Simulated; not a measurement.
# Cu2Si2La2, PBE: a self-consistent calculation at fixed positions

Program: an electronic-structure code (development build), plane waves with its own PAW datasets. The cell is a known structure type with other elements put in, then strained and with its atoms displaced. It was generated, and needn't be a real material.

## Input

Lengths are in Å, energies in eV and positions fractional. Keys for the starting density, mixing and convergence are left out.

```yaml
crystal:
  lattice:
    - [4.322244, -0.030829, -0.205973]
    - [-2.187821, 3.863113, 0.155679]
    - [-0.38832, 0.114708, 8.232817]
  atoms:
    - { symbol: Cu, position: [0.319361, 0.665829, 0.733115] }
    - { symbol: Cu, position: [0.677909, 0.360209, 0.247357] }
    - { symbol: Si, position: [0.31226, 0.664589, 0.23714] }
    - { symbol: Si, position: [0.663946, 0.338008, 0.750969] }
    - { symbol: La, position: [0.018602, 0.01825, 0.989657] }
    - { symbol: La, position: [0.021172, 0.005234, 0.509917] }
kpoints:
  mp_grid: { grid: [5, 5, 3], shift: [0.0, 0.0, 0.5] }
magnetization:
  spin_polarized: false
scf:
  occupations: { method: fermi_dirac }
  lower_state_search: "off"
hamiltonian:
  pseudopotentials: { kind: paw }
  xc: pbe
basis:
  ecutwfc: 420
```

## Result

- Free energy: -27025.3819 eV per cell, -4504.2303 eV per atom (its zero depends on the PAW datasets)
- Energy extrapolated to zero smearing: -27025.3407 eV per cell
- Valence electrons: 68
- k-points at the start of the run: 38
- Spin: not polarised

Electrons near each atom are the smooth valence density's integral over a sphere (radii in Å: Cu 1.40, Si 1.40, La 1.40). The spheres may overlap, only waves up to 11 Å⁻¹ are summed, and the values aren't ionic charges.

| Atom | Electrons |
|---|---|
| Cu 1 | 18.56 |
| Cu 2 | 18.51 |
| Si 3 | 3.26 |
| Si 4 | 3.35 |
| La 5 | 8.18 |
| La 6 | 8.17 |

Long-wave Fourier components of the smooth valence density, as the integral over the cell of the density times exp(-iG·r), in electrons:

| h k l | d, Å | Re | Im |
|---|---|---|---|
| 0 0 1 | 8.203 | -1.33 | 1.09 |
| 0 0 2 | 4.101 | -24.3 | -4.29 |
| 0 1 0 | 3.846 | -9.02 | 0.66 |
| 1 -1 0 | 3.778 | -6.57 | -2.19 |
| 1 0 0 | 3.739 | -4.40 | -1.63 |
| 1 -1 -1 | 3.564 | 24.8 | 0.52 |
| 0 1 1 | 3.519 | -21.9 | 0.81 |
| 1 0 -1 | 3.494 | -24.5 | 1.01 |
| 0 1 -1 | 3.447 | 22.9 | -4.62 |
| 1 0 1 | 3.317 | 25.4 | 2.32 |
| 1 -1 1 | 3.313 | -23.1 | -2.58 |
| 1 -1 -2 | 2.922 | 20.4 | -0.75 |
| 1 0 -2 | 2.863 | 22.6 | -2.57 |
| 0 1 2 | 2.844 | 26.5 | 0.33 |

This state isn't known to be the ground state.
